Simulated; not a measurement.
# Ge2UCo2, a composed functional: a self-consistent calculation at fixed positions

Program: an electronic-structure code (development build), plane waves with its own PAW datasets. The cell matches entry 1540087 of the Crystallography Open Database, at 1.027 times its volume per atom.

## Input

Lengths are in Å, energies in eV and positions fractional. Keys for the starting density, mixing and convergence are left out.

```yaml
crystal:
  lattice:
    - [0.0, 4.043413, 0.0]
    - [4.043413, 0.0, 0.0]
    - [2.021707, 2.021707, -4.96448]
  atoms:
    - { symbol: Ge, position: [0.376, 0.376, 0.248] }
    - { symbol: Ge, position: [0.624, 0.624, 0.752] }
    - { symbol: U, position: [0.0, 0.0, 0.0] }
    - { symbol: Co, position: [0.75, 0.25, 0.5] }
    - { symbol: Co, position: [0.25, 0.75, 0.5] }
kpoints:
  mp_grid: { grid: [5, 5, 4], shift: [0.5, 0.5, 0.5] }
magnetization:
  spin_polarized: false
scf:
  occupations: { method: fermi_dirac }
  lower_state_search: standard
hamiltonian:
  pseudopotentials: { kind: paw }
  xc: { exchange: r2scan, correlation: pbesol }
basis:
  ecutwfc: 500
```

## Result

- Free energy: -33003.8500 eV per cell, -6600.7700 eV per atom (its zero depends on the PAW datasets)
- Energy extrapolated to zero smearing: -33003.7202 eV per cell
- Valence electrons: 76
- k-points at the start of the run: 30
- Spin: not polarised

Electrons near each atom are the smooth valence density's integral over a sphere (radii in Å: Ge 1.40, U 1.40, Co 1.39). The spheres may overlap, only waves up to 11 Å⁻¹ are summed, and the values aren't ionic charges.

| Atom | Electrons |
|---|---|
| Ge 1 | 13.41 |
| Ge 2 | 13.41 |
| U 3 | 10.78 |
| Co 4 | 16.80 |
| Co 5 | 16.80 |

Long-wave Fourier components of the smooth valence density, as the integral over the cell of the density times exp(-iG·r), in electrons:

| h k l | d, Å | Re | Im |
|---|---|---|---|
| 0 0 1 | 4.965 | -20.3 | 0.00 |
| 0 1 1 | 3.745 | -8.06 | 0.00 |
| 1 0 1 | 3.745 | -8.06 | 0.00 |
| 0 1 0 | 3.745 | -8.06 | 0.00 |
| 1 0 0 | 3.745 | -8.06 | 0.00 |
| 1 1 1 | 2.859 | -0.94 | 0.00 |
| 1 -1 0 | 2.859 | -0.94 | 0.00 |
| 0 1 -1 | 2.561 | 16.2 | 0.00 |
| 1 0 -1 | 2.561 | 16.2 | 0.00 |
| 0 1 2 | 2.561 | 16.2 | 0.00 |
| 1 0 2 | 2.561 | 16.2 | 0.00 |
| 0 0 2 | 2.482 | 8.88 | 0.00 |
| 1 1 0 | 2.478 | 26.5 | 0.00 |
| 1 1 2 | 2.478 | 26.5 | 0.00 |

This state isn't known to be the ground state. Spin polarisation was switched off, and a magnetic state may lie much lower.
